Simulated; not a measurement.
# Se4In4Br4, a composed functional: a self-consistent calculation at fixed positions

Program: an electronic-structure code (development build), plane waves with its own PAW datasets. The cell is a known structure type with other elements put in, then strained and with its atoms displaced. It was generated, and needn't be a real material.

## Input

Lengths are in Å, energies in eV and positions fractional. Keys for the starting density, mixing and convergence are left out.

```yaml
crystal:
  lattice:
    - [7.050731, 0.14088, 0.020969]
    - [0.145231, 7.248388, -0.123139]
    - [3.362688, -0.053379, 7.179969]
  atoms:
    - { symbol: Se, position: [0.802481, 0.160413, 0.460837] }
    - { symbol: Se, position: [0.728139, 0.640858, 0.047324] }
    - { symbol: Se, position: [0.215914, 0.889285, 0.568812] }
    - { symbol: Se, position: [0.27644, 0.39198, 0.934876] }
    - { symbol: In, position: [0.842234, 0.313715, 0.149067] }
    - { symbol: In, position: [0.643629, 0.843484, 0.399286] }
    - { symbol: In, position: [0.172994, 0.716719, 0.897749] }
    - { symbol: In, position: [0.424632, 0.215951, 0.597035] }
    - { symbol: Br, position: [0.781493, 0.131052, 0.943934] }
    - { symbol: Br, position: [0.693696, 0.637902, 0.611362] }
    - { symbol: Br, position: [0.227001, 0.912841, 0.074232] }
    - { symbol: Br, position: [0.283714, 0.409392, 0.435445] }
kpoints:
  mp_grid: { grid: [3, 3, 3], shift: [0.0, 0.5, 0.0] }
magnetization:
  spin_polarized: false
scf:
  occupations: { method: gaussian, width: 0.0137 }
  lower_state_search: "off"
hamiltonian:
  pseudopotentials: { kind: paw }
  xc: { exchange: r2scan, correlation: pbe }
basis:
  ecutwfc: 500
```

## Result

- Free energy: -55533.2825 eV per cell, -4627.7735 eV per atom (its zero depends on the PAW datasets)
- Energy extrapolated to zero smearing: -55533.2825 eV per cell
- Valence electrons: 144
- k-points at the start of the run: 14
- Spin: not polarised

Electrons near each atom are the smooth valence density's integral over a sphere (radii in Å: Se 1.40, In 1.40, Br 1.40). The spheres may overlap, only waves up to 11 Å⁻¹ are summed, and the values aren't ionic charges.

| Atom | Electrons |
|---|---|
| Se 1 | 15.09 |
| Se 2 | 14.88 |
| Se 3 | 14.92 |
| Se 4 | 15.07 |
| In 5 | 11.47 |
| In 6 | 11.37 |
| In 7 | 11.67 |
| In 8 | 11.52 |
| Br 9 | 6.27 |
| Br 10 | 6.19 |
| Br 11 | 6.40 |
| Br 12 | 6.19 |

Long-wave Fourier components of the smooth valence density, as its integral over the cell times exp(-iG·r), in electrons:

| h k l | d, Å | Re | Im |
|---|---|---|---|
| 0 1 0 | 7.241 | 0.47 | -1.78 |
| 0 0 1 | 7.167 | -1.74 | 2.50 |
| 1 0 0 | 6.370 | -3.40 | 2.30 |
| 1 0 1 | 6.277 | 44.6 | -7.95 |
| 0 1 -1 | 5.182 | -27.8 | 8.14 |
| 0 1 1 | 5.010 | -35.4 | 7.18 |
| 1 1 0 | 4.907 | 8.27 | 0.79 |
| 1 1 1 | 4.791 | -21.1 | 1.31 |
| 1 -1 1 | 4.696 | 20.0 | 2.42 |
| 1 -1 0 | 4.667 | -3.45 | 0.67 |
| 1 0 -1 | 3.989 | -15.9 | 0.28 |
| 1 0 2 | 3.920 | 4.05 | 0.83 |
| 0 2 0 | 3.620 | -25.6 | 7.41 |
| 0 0 2 | 3.583 | 50.8 | -2.91 |

This state isn't known to be the ground state.
